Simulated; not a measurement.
# K4OClBr, r2SCAN: a self-consistent calculation at fixed positions

Program: an electronic-structure code (development build), plane waves with its own PAW datasets. The cell is a crystal's, with a point defect. It was generated, and needn't be a real material.

## Input

Lengths are in Å, energies in eV and positions fractional. Keys for the starting density, mixing and convergence are left out.

```yaml
crystal:
  lattice:
    - [-0.107513, 5.229143, -0.000875]
    - [5.142258, -0.107513, -0.01021]
    - [2.533771, 2.56222, -8.032319]
  atoms:
    - { symbol: K, position: [0.52031, 0.013671, 0.988999] }
    - { symbol: K, position: [0.017815, 0.483106, 0.989937] }
    - { symbol: K, position: [0.158064, 0.132673, 0.711417] }
    - { symbol: K, position: [0.836207, 0.826438, 0.297961] }
    - { symbol: O, position: [0.003685, 0.991322, 0.00733] }
    - { symbol: Cl, position: [0.347909, 0.346993, 0.285292] }
    - { symbol: Br, position: [0.636633, 0.658902, 0.70558] }
kpoints:
  mp_grid: { grid: [4, 4, 3], shift: [0.5, 0.5, 0.5] }
magnetization:
  spin_polarized: false
scf:
  occupations: { method: fermi_dirac }
  lower_state_search: "off"
hamiltonian:
  pseudopotentials: { kind: paw }
  xc: r2scan
basis:
  ecutwfc: 500
```

## Result

- Free energy: -10623.8907 eV per cell, -1517.6987 eV per atom (its zero depends on the PAW datasets)
- Energy extrapolated to zero smearing: -10623.8907 eV per cell
- Valence electrons: 56
- k-points at the start of the run: 24
- Spin: not polarised

Electrons near each atom are the smooth valence density's integral over a sphere (radii in Å: K 1.40, O 0.95, Cl 1.28, Br 1.40). The spheres may overlap, only waves up to 11 Å⁻¹ are summed, and the values aren't ionic charges.

| Atom | Electrons |
|---|---|
| K 1 | 7.88 |
| K 2 | 7.90 |
| K 3 | 7.90 |
| K 4 | 7.90 |
| O 5 | 5.65 |
| Cl 6 | 6.19 |
| Br 7 | 6.11 |

Long-wave Fourier components of the smooth valence density, as its integral over the cell times exp(-iG·r), in electrons:

| h k l | d, Å | Re | Im |
|---|---|---|---|
| 0 0 1 | 8.027 | 14.7 | 0.58 |
| 1 0 1 | 4.970 | 8.60 | -0.66 |
| 1 0 0 | 4.968 | 6.59 | -0.56 |
| 0 1 1 | 4.900 | 7.52 | -0.11 |
| 0 1 0 | 4.888 | 7.70 | -0.21 |
| 0 0 2 | 4.013 | -0.80 | 1.60 |
| 1 -1 0 | 3.743 | 14.2 | 0.33 |
| 1 0 2 | 3.740 | 2.63 | 0.91 |
| 1 0 -1 | 3.738 | 1.94 | -0.36 |
| 0 1 2 | 3.714 | 2.31 | -1.46 |
| 0 1 -1 | 3.699 | 2.29 | -2.97 |
| 1 1 1 | 3.590 | 13.5 | 2.32 |
| 1 -1 -1 | 3.395 | -10.8 | 2.84 |
| 1 -1 1 | 3.389 | -11.0 | -0.39 |

This state isn't known to be the ground state.
